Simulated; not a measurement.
# O4Rb2Sm2, r2SCAN: a self-consistent calculation at fixed positions

Program: an electronic-structure code (development build), plane waves with its own PAW datasets. The cell is a known structure type with other elements put in, at an estimated volume. It was generated, and needn't be a real material.

## Input

Lengths are in Å, energies in eV and positions fractional. Keys for the starting density, mixing and convergence are left out.

```yaml
crystal:
  lattice:
    - [1.791951, 3.103748, 0.0]
    - [-1.791951, 3.103748, 0.0]
    - [0.0, 0.0, 13.48653]
  atoms:
    - { symbol: O, position: [0.3333, 0.3334, 0.43] }
    - { symbol: O, position: [0.6666, 0.6667, 0.93] }
    - { symbol: O, position: [0.3333, 0.3334, 0.07] }
    - { symbol: O, position: [0.6667, 0.6667, 0.57] }
    - { symbol: Rb, position: [0.6667, 0.6666, 0.25] }
    - { symbol: Rb, position: [0.3334, 0.3333, 0.75] }
    - { symbol: Sm, position: [0.0, 0.0, 0.5] }
    - { symbol: Sm, position: [0.0, 0.0, 0.0] }
kpoints:
  mp_grid: { grid: [6, 6, 2], shift: [0.0, 0.0, 0.5] }
magnetization:
  spin_polarized: false
scf:
  occupations: { method: gaussian, width: 0.1001 }
hamiltonian:
  pseudopotentials: { kind: paw }
  xc: r2scan
basis:
  ecutwfc: 500
```

## Result

- Free energy: -25346.6239 eV per cell, -3168.3280 eV per atom (its zero depends on the PAW datasets)
- Energy extrapolated to zero smearing: -25346.5798 eV per cell
- Valence electrons: 74
- k-points at the start of the run: 36
- Spin: not polarised

Electrons near each atom are the smooth valence density's integral over a sphere (radii in Å: O 0.95, Rb 1.40, Sm 1.40). The spheres may overlap, only waves up to 11 Å⁻¹ are summed, and the values aren't ionic charges.

| Atom | Electrons |
|---|---|
| O 1 | 5.70 |
| O 2 | 5.70 |
| O 3 | 5.70 |
| O 4 | 5.70 |
| Rb 5 | 7.47 |
| Rb 6 | 7.47 |
| Sm 7 | 13.93 |
| Sm 8 | 13.93 |

Long-wave Fourier components of the smooth valence density, as the integral over the cell of the density times exp(-iG·r), in electrons:

| h k l | d, Å | Re | Im |
|---|---|---|---|
| 0 0 2 | 6.743 | 27.8 | 0.00 |
| 0 0 4 | 3.372 | 24.8 | 0.00 |
| 0 1 0 | 3.104 | 4.03 | 0.00 |
| 1 0 0 | 3.104 | 4.03 | 0.00 |
| 1 1 0 | 3.104 | 4.01 | 0.00 |
| 0 1 1 | 3.025 | 0.41 | 0.00 |
| 0 1 -1 | 3.025 | -0.41 | 0.00 |
| 1 0 1 | 3.025 | 0.41 | 0.00 |
| 1 0 -1 | 3.025 | -0.41 | 0.00 |
| 1 1 1 | 3.025 | -0.42 | 0.00 |
| 1 1 -1 | 3.025 | 0.42 | 0.00 |
| 0 1 2 | 2.819 | 14.7 | 0.00 |
| 0 1 -2 | 2.819 | 14.7 | 0.00 |
| 1 0 2 | 2.819 | 14.7 | 0.00 |

This state isn't known to be the ground state. Spin polarisation was switched off, and a magnetic state may lie much lower.
